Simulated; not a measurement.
# Se16Cu7Al8, a composed functional: a self-consistent calculation at fixed positions

Program: an electronic-structure code (development build), plane waves with its own PAW datasets. The cell is a crystal's, with a point defect. It was generated, and needn't be a real material.

## Input

Lengths are in Å, energies in eV and positions fractional. Keys for the starting density, mixing and convergence are left out.

```yaml
crystal:
  lattice:
    - [-2.745386, 2.733166, 5.377913]
    - [8.270011, 2.681551, 5.421868]
    - [2.693771, 8.267551, -5.439456]
  atoms:
    - { symbol: Se, position: [0.129583, 0.188575, 0.047318] }
    - { symbol: Se, position: [0.601307, 0.704314, 0.0697] }
    - { symbol: Se, position: [0.623473, 0.179571, 0.552089] }
    - { symbol: Se, position: [0.122924, 0.688055, 0.570551] }
    - { symbol: Se, position: [0.147439, 0.056712, 0.456684] }
    - { symbol: Se, position: [0.625043, 0.582795, 0.435369] }
    - { symbol: Se, position: [0.617994, 0.055488, 0.941488] }
    - { symbol: Se, position: [0.11484, 0.548816, 0.927655] }
    - { symbol: Se, position: [0.620375, 0.438836, 0.810935] }
    - { symbol: Se, position: [0.158673, 0.922933, 0.801667] }
    - { symbol: Se, position: [0.103735, 0.424188, 0.315258] }
    - { symbol: Se, position: [0.629107, 0.936166, 0.32723] }
    - { symbol: Se, position: [0.107868, 0.334018, 0.682508] }
    - { symbol: Se, position: [0.635401, 0.835315, 0.69108] }
    - { symbol: Se, position: [0.616565, 0.283898, 0.200794] }
    - { symbol: Se, position: [0.116647, 0.822815, 0.178679] }
    - { symbol: Cu, position: [0.013412, 0.989449, 0.994814] }
    - { symbol: Cu, position: [0.52996, 0.497481, 0.004711] }
    - { symbol: Cu, position: [0.536639, 0.990079, 0.481327] }
    - { symbol: Cu, position: [0.022417, 0.514275, 0.494708] }
    - { symbol: Cu, position: [0.517295, 0.629291, 0.626511] }
    - { symbol: Cu, position: [0.53722, 0.114335, 0.115389] }
    - { symbol: Cu, position: [0.00976, 0.609022, 0.106953] }
    - { symbol: Al, position: [0.047907, 0.219673, 0.259615] }
    - { symbol: Al, position: [0.505433, 0.769202, 0.269509] }
    - { symbol: Al, position: [0.498967, 0.234455, 0.744538] }
    - { symbol: Al, position: [0.019221, 0.757722, 0.755556] }
    - { symbol: Al, position: [0.985306, 0.362756, 0.855782] }
    - { symbol: Al, position: [0.538644, 0.874146, 0.871165] }
    - { symbol: Al, position: [0.508519, 0.367665, 0.359866] }
    - { symbol: Al, position: [0.97939, 0.855395, 0.394819] }
kpoints:
  mp_grid: { grid: [3, 2, 2], shift: [0.0, 0.0, 0.0] }
magnetization:
  spin_polarized: false
scf:
  occupations: { method: gaussian, width: 0.0487 }
  lower_state_search: "off"
hamiltonian:
  pseudopotentials: { kind: paw }
  xc: { exchange: r2scan, correlation: pbe }
basis:
  ecutwfc: 500
```

## Result

- Free energy: -138398.1549 eV per cell, -4464.4566 eV per atom (its zero depends on the PAW datasets)
- Energy extrapolated to zero smearing: -138398.1464 eV per cell
- Valence electrons: 413
- k-points at the start of the run: 8
- Spin: not polarised

Electrons near each atom are the smooth valence density's integral over a sphere (radii in Å: Se 1.40, Cu 1.40, Al 1.40). The spheres may overlap, only waves up to 11 Å⁻¹ are summed, and the values aren't ionic charges.

| Atom | Electrons |
|---|---|
| Se 1 | 15.31 |
| Se 2 | 15.28 |
| Se 3 | 15.25 |
| Se 4 | 15.55 |
| Se 5 | 15.17 |
| Se 6 | 15.32 |
| Se 7 | 15.62 |
| Se 8 | 15.34 |
| Se 9 | 15.33 |
| Se 10 | 15.34 |
| Se 11 | 15.31 |
| Se 12 | 16.08 |
| Se 13 | 15.34 |
| Se 14 | 15.44 |
| Se 15 | 15.47 |
| Se 16 | 15.25 |
| Cu 17 | 18.67 |
| Cu 18 | 18.46 |
| Cu 19 | 19.42 |
| Cu 20 | 18.87 |
| Cu 21 | 18.63 |
| Cu 22 | 19.07 |
| Cu 23 | 18.54 |
| Al 24 | 2.18 |
| Al 25 | 2.60 |
| Al 26 | 2.08 |
| Al 27 | 2.52 |
| Al 28 | 2.64 |
| Al 29 | 2.73 |
| Al 30 | 2.27 |
| Al 31 | 2.36 |

Long-wave Fourier components of the smooth valence density, as its integral over the cell times exp(-iG·r), in electrons:

| h k l | d, Å | Re | Im |
|---|---|---|---|
| 0 0 1 | 9.848 | 10.9 | -9.30 |
| 0 1 0 | 9.845 | -5.39 | 18.2 |
| 0 1 1 | 7.747 | -5.32 | -24.1 |
| 0 1 -1 | 6.376 | 19.6 | 1.29 |
| 1 0 0 | 6.295 | -18.9 | 6.69 |
| 1 0 -1 | 6.008 | 5.79 | 3.15 |
| 1 1 0 | 5.997 | -23.7 | 15.8 |
| 1 1 -1 | 5.404 | 17.5 | -6.04 |
| 0 0 2 | 4.924 | 69.4 | -38.1 |
| 0 2 0 | 4.923 | 65.8 | -35.4 |
| 1 -1 -1 | 4.891 | 48.7 | -50.2 |
| 1 1 1 | 4.880 | 64.6 | 37.4 |
| 1 -1 0 | 4.806 | -25.1 | -3.62 |
| 1 0 1 | 4.801 | 17.4 | -7.25 |

This state isn't known to be the ground state.
